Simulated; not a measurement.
# HfGaNi, a composed functional: a self-consistent calculation at fixed positions

Program: an electronic-structure code (development build), plane waves with its own PAW datasets. The cell is a known structure type with other elements put in, then strained and with its atoms displaced. It was generated, and needn't be a real material.

## Input

Lengths are in Å, energies in eV and positions fractional. Keys for the starting density, mixing and convergence are left out.

```yaml
crystal:
  lattice:
    - [-0.019553, 2.890085, 2.940952]
    - [2.954197, -0.012513, 2.933912]
    - [3.01943, 2.948278, -0.077746]
  atoms:
    - { symbol: Hf, position: [0.257787, 0.277447, 0.197966] }
    - { symbol: Ga, position: [0.982047, 0.029611, 0.991733] }
    - { symbol: Ni, position: [0.497036, 0.462705, 0.520315] }
kpoints:
  mp_grid: { grid: [5, 5, 5], shift: [0.0, 0.5, 0.5] }
magnetization:
  spin_polarized: false
scf:
  occupations: { method: fermi_dirac }
  lower_state_search: "off"
hamiltonian:
  pseudopotentials: { kind: paw }
  xc:
    exchange: { pbe: { weight: 1.0, kappa: 0.957, mu: 0.1913 } }
    correlation: lda
basis:
  ecutwfc: 420
```

## Result

- Free energy: -25433.5963 eV per cell, -8477.8654 eV per atom (its zero depends on the PAW datasets)
- Energy extrapolated to zero smearing: -25433.5602 eV per cell
- Valence electrons: 57
- k-points at the start of the run: 63
- Spin: not polarised

Electrons near each atom are the smooth valence density's integral over a sphere (radii in Å: Hf 1.40, Ga 1.40, Ni 1.38). The spheres may overlap, only waves up to 11 Å⁻¹ are summed, and the values aren't ionic charges.

| Atom | Electrons |
|---|---|
| Hf 1 | 24.39 |
| Ga 2 | 12.49 |
| Ni 3 | 17.83 |

Long-wave Fourier components of the smooth valence density, as its integral over the cell times exp(-iG·r), in electrons:

| h k l | d, Å | Re | Im |
|---|---|---|---|
| 0 0 1 | 3.502 | 1.51 | -15.7 |
| 1 0 0 | 3.410 | -5.70 | -17.9 |
| 0 1 0 | 3.402 | -7.70 | -23.6 |
| 1 1 1 | 3.382 | -6.57 | 16.6 |
| 0 1 1 | 2.995 | 5.39 | -2.47 |
| 1 1 0 | 2.975 | 5.29 | 6.59 |
| 1 0 1 | 2.925 | 5.78 | -4.73 |
| 1 0 -1 | 2.141 | 30.4 | -2.73 |
| 0 1 -1 | 2.111 | 28.6 | -4.01 |
| 1 1 2 | 2.108 | 29.9 | 5.58 |
| 1 2 1 | 2.082 | 29.8 | 1.49 |
| 1 -1 0 | 2.077 | 30.0 | 1.35 |
| 2 1 1 | 2.061 | 30.3 | 2.90 |
| 0 1 2 | 1.827 | -8.24 | 9.23 |

This state isn't known to be the ground state.
